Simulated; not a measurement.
# Fe2Ru2O6, PBE +U: a self-consistent calculation at fixed positions

Program: an electronic-structure code (development build), plane waves with its own PAW datasets. The cell is a known structure type with other elements put in, at an estimated volume. It was generated, and needn't be a real material.

## Input

Lengths are in Å, energies in eV and positions fractional. Keys for the starting density, mixing and convergence are left out.

```yaml
crystal:
  lattice:
    - [0.0, 5.48711993, 0.0]
    - [5.04939279, -2.74355997, 0.0]
    - [0.0, 0.0, -2.49915368]
  atoms:
    - { symbol: Fe, position: [0.5, 0.5, 0.0], spin: 4.0 }
    - { symbol: Fe, position: [0.0, 0.5, 0.0], spin: 4.0 }
    - { symbol: Ru, position: [0.0, 0.0, 0.0], spin: 2.0 }
    - { symbol: Ru, position: [0.5, 0.0, 0.5], spin: 2.0 }
    - { symbol: O, position: [0.702, 0.0, 0.0] }
    - { symbol: O, position: [0.298, 0.0, 0.0] }
    - { symbol: O, position: [0.336, 0.672, 0.5] }
    - { symbol: O, position: [0.664, 0.328, 0.5] }
    - { symbol: O, position: [0.115, 0.23, 0.5] }
    - { symbol: O, position: [0.885, 0.77, 0.5] }
kpoints:
  mp_grid: { grid: [4, 4, 7], shift: [0.0, 0.5, 0.0] }
magnetization:
  spin_polarized: true
scf:
  occupations: { method: fermi_dirac, width: 0.0334 }
hamiltonian:
  pseudopotentials: { kind: paw }
  xc: pbe
  hubbard:
    projectors: all-electron-ortho-atomic
    sites:
      - { species: Fe, l: d, u_eff: 5.66 }
      - { species: Ru, l: d, u_eff: 2.23 }
basis:
  ecutwfc: 420
```

## Result

- Free energy: -24084.1083 eV per cell, -2408.4108 eV per atom (its zero depends on the PAW datasets)
- Energy extrapolated to zero smearing: -24084.1049 eV per cell
- Valence electrons: 100
- k-points at the start of the run: 56 (the crystal's symmetry wasn't imposed)
- Spin: collinear
- Total spin moment of the cell: about 7.3 μB

Electrons near each atom are the smooth valence density's integral over a sphere (radii in Å: Fe 1.40, Ru 1.40, O 0.95). The spheres may overlap, only waves up to 11 Å⁻¹ are summed, and the values aren't ionic charges. The spin moments are the program's own, from other spheres that don't overlap.

| Atom | Electrons | Spin moment, μB |
|---|---|---|
| Fe 1 | 15.97 | 3.29 |
| Fe 2 | 15.97 | 3.31 |
| Ru 3 | 20.54 | 0.38 |
| Ru 4 | 20.87 | -0.54 |
| O 5 | 6.69 | -0.03 |
| O 6 | 6.69 | -0.03 |
| O 7 | 6.17 | 0.02 |
| O 8 | 6.17 | 0.02 |
| O 9 | 6.27 | 0.14 |
| O 10 | 6.27 | 0.14 |

Long-wave Fourier components of the smooth valence density, as its integral over the cell times exp(-iG·r), in electrons:

| h k l | d, Å | Re | Im |
|---|---|---|---|
| 0 1 0 | 5.049 | 5.41 | 0.00 |
| 1 -1 0 | 4.821 | -0.61 | 0.00 |
| 1 0 0 | 4.821 | -0.67 | 0.00 |
| 1 -2 0 | 2.869 | 1.29 | 0.00 |
| 1 1 0 | 2.869 | 1.20 | 0.00 |
| 2 -1 0 | 2.744 | 6.07 | 0.00 |
| 0 2 0 | 2.525 | 32.6 | 0.00 |
| 0 0 1 | 2.499 | 12.2 | 0.00 |
| 2 -2 0 | 2.411 | 26.1 | 0.00 |
| 2 0 0 | 2.411 | 26.2 | 0.00 |
| 0 1 1 | 2.240 | -9.06 | 0.00 |
| 0 1 -1 | 2.240 | -9.06 | 0.00 |
| 1 -1 1 | 2.219 | 10.0 | 0.00 |
| 1 -1 -1 | 2.219 | 10.0 | 0.00 |

This state isn't known to be the ground state.
